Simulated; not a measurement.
# CrCl3Cs, PBE +U: a self-consistent calculation at fixed positions

Program: an electronic-structure code (development build), plane waves with its own PAW datasets. The cell is a known structure type with other elements put in, at an estimated volume. It was generated, and needn't be a real material.

## Input

Lengths are in Å, energies in eV and positions fractional. Keys for the starting density, mixing and convergence are left out.

```yaml
crystal:
  lattice:
    - [5.0817765, 0.0, 0.0]
    - [0.0, 5.0817765, 0.0]
    - [0.0, 0.0, 5.0817765]
  atoms:
    - { symbol: Cr, position: [0.0, 0.0, 0.0], spin: 3.0 }
    - { symbol: Cl, position: [0.5, 0.0, 0.0] }
    - { symbol: Cl, position: [0.0, 0.5, 0.0] }
    - { symbol: Cl, position: [0.0, 0.0, 0.5] }
    - { symbol: Cs, position: [0.5, 0.5, 0.5] }
kpoints:
  mp_grid: { grid: [4, 4, 4], shift: [0.0, 0.0, 0.0] }
magnetization:
  spin_polarized: true
scf:
  occupations: { method: fermi_dirac }
hamiltonian:
  pseudopotentials: { kind: paw }
  xc: pbe
  hubbard:
    sites: [{ species: Cr, l: d, u_eff: 1.87 }]
    projectors: all-electron-ortho-atomic
basis:
  ecutwfc: 420
```

## Result

- Free energy: -12293.2301 eV per cell, -2458.6460 eV per atom (its zero depends on the PAW datasets)
- Energy extrapolated to zero smearing: -12293.2065 eV per cell
- Valence electrons: 44
- k-points at the start of the run: 10
- Spin: collinear
- Total spin moment of the cell: about 4.0 μB

Electrons near each atom are the smooth valence density's integral over a sphere (radii in Å: Cr 1.40, Cl 1.28, Cs 1.40). The spheres may overlap, only waves up to 11 Å⁻¹ are summed, and the values aren't ionic charges. The spin moments are the program's own, from other spheres that don't overlap.

| Atom | Electrons | Spin moment, μB |
|---|---|---|
| Cr 1 | 12.88 | 3.60 |
| Cl 2 | 6.25 | -0.02 |
| Cl 3 | 6.25 | -0.02 |
| Cl 4 | 6.25 | -0.02 |
| Cs 5 | 6.70 | 0.00 |

Eigenvalues of the Hubbard occupation matrices (spin up; spin down):

- Cr 1 3d: 0.66 0.66 0.99 0.99 0.99; 0.04 0.04 0.04 0.11 0.11

Long-wave Fourier components of the smooth valence density, as its integral over the cell times exp(-iG·r), in electrons:

| h k l | d, Å | Re | Im |
|---|---|---|---|
| 0 0 1 | 5.082 | 11.4 | 0.00 |
| 0 1 0 | 5.082 | 11.4 | 0.00 |
| 1 0 0 | 5.082 | 11.4 | 0.00 |
| 0 1 1 | 3.593 | 9.95 | 0.00 |
| 0 1 -1 | 3.593 | 9.95 | 0.00 |
| 1 0 1 | 3.593 | 9.95 | 0.00 |
| 1 0 -1 | 3.593 | 9.95 | 0.00 |
| 1 1 0 | 3.593 | 9.95 | 0.00 |
| 1 -1 0 | 3.593 | 9.95 | 0.00 |
| 1 1 1 | 2.934 | -3.88 | 0.00 |
| 1 1 -1 | 2.934 | -3.88 | 0.00 |
| 1 -1 1 | 2.934 | -3.88 | 0.00 |
| 1 -1 -1 | 2.934 | -3.88 | 0.00 |
| 0 0 2 | 2.541 | 18.2 | 0.00 |

This state isn't known to be the ground state.
